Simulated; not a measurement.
# Ca7S8, PBE: a self-consistent calculation at fixed positions

Program: an electronic-structure code (development build), plane waves with its own PAW datasets. The cell is a crystal's, with a point defect. It was generated, and needn't be a real material.

## Input

Lengths are in Å, energies in eV and positions fractional. Keys for the starting density, mixing and convergence are left out.

```yaml
crystal:
  lattice:
    - [0.0, 5.69735297, 5.69735297]
    - [5.69735297, 0.0, 5.69735297]
    - [5.69735297, 5.69735297, 0.0]
  atoms:
    - { symbol: Ca, position: [0.0, 0.0, 0.5] }
    - { symbol: Ca, position: [0.0, 0.5, 0.0] }
    - { symbol: Ca, position: [0.0, 0.5, 0.5] }
    - { symbol: Ca, position: [0.5, 0.0, 0.0] }
    - { symbol: Ca, position: [0.5, 0.0, 0.5] }
    - { symbol: Ca, position: [0.5, 0.5, 0.0] }
    - { symbol: Ca, position: [0.5, 0.5, 0.5] }
    - { symbol: S, position: [0.25, 0.25, 0.25] }
    - { symbol: S, position: [0.25, 0.25, 0.75], spin: 0.3333 }
    - { symbol: S, position: [0.25, 0.75, 0.25], spin: 0.3333 }
    - { symbol: S, position: [0.25, 0.75, 0.75], spin: 0.3333 }
    - { symbol: S, position: [0.75, 0.25, 0.25], spin: 0.3333 }
    - { symbol: S, position: [0.75, 0.25, 0.75], spin: 0.3333 }
    - { symbol: S, position: [0.75, 0.75, 0.25], spin: 0.3333 }
    - { symbol: S, position: [0.75, 0.75, 0.75] }
kpoints:
  mp_grid: { grid: [3, 3, 3], shift: [0.0, 0.0, 0.0] }
magnetization:
  spin_polarized: true
scf:
  occupations: { method: fermi_dirac }
hamiltonian:
  pseudopotentials: { kind: paw }
  xc: pbe
basis:
  ecutwfc: 420
```

## Result

- Free energy: -19962.0570 eV per cell, -1330.8038 eV per atom (its zero depends on the PAW datasets)
- Energy extrapolated to zero smearing: -19961.9114 eV per cell
- Valence electrons: 118
- k-points at the start of the run: 4
- Spin: collinear, with every site's spin moment under 0.01 μB

Electrons near each atom are the smooth valence density's integral over a sphere (radii in Å: Ca 1.40, S 1.32). The spheres may overlap, only waves up to 11 Å⁻¹ are summed, and the values aren't ionic charges.

| Atom | Electrons |
|---|---|
| Ca 1 | 8.45 |
| Ca 2 | 8.45 |
| Ca 3 | 8.45 |
| Ca 4 | 8.45 |
| Ca 5 | 8.45 |
| Ca 6 | 8.45 |
| Ca 7 | 8.49 |
| S 8 | 5.38 |
| S 9 | 5.28 |
| S 10 | 5.28 |
| S 11 | 5.28 |
| S 12 | 5.28 |
| S 13 | 5.28 |
| S 14 | 5.28 |
| S 15 | 5.38 |

Long-wave Fourier components of the smooth valence density, as its integral over the cell times exp(-iG·r), in electrons:

| h k l | d, Å | Re | Im |
|---|---|---|---|
| 0 0 1 | 6.579 | -8.45 | 0.00 |
| 0 1 0 | 6.579 | -8.45 | 0.00 |
| 1 0 0 | 6.579 | -8.45 | 0.00 |
| 1 1 1 | 6.579 | -8.45 | 0.00 |
| 0 1 1 | 5.697 | -8.00 | 0.00 |
| 1 0 1 | 5.697 | -8.00 | 0.00 |
| 1 1 0 | 5.697 | -8.00 | 0.00 |
| 1 2 1 | 4.029 | -6.75 | 0.00 |
| 2 1 1 | 4.029 | -6.75 | 0.00 |
| 0 1 -1 | 4.029 | -6.75 | 0.00 |
| 1 0 -1 | 4.029 | -6.75 | 0.00 |
| 1 1 2 | 4.029 | -6.75 | 0.00 |
| 1 -1 0 | 4.029 | -6.75 | 0.00 |
| 0 1 2 | 3.436 | -6.15 | 0.00 |

This state isn't known to be the ground state.
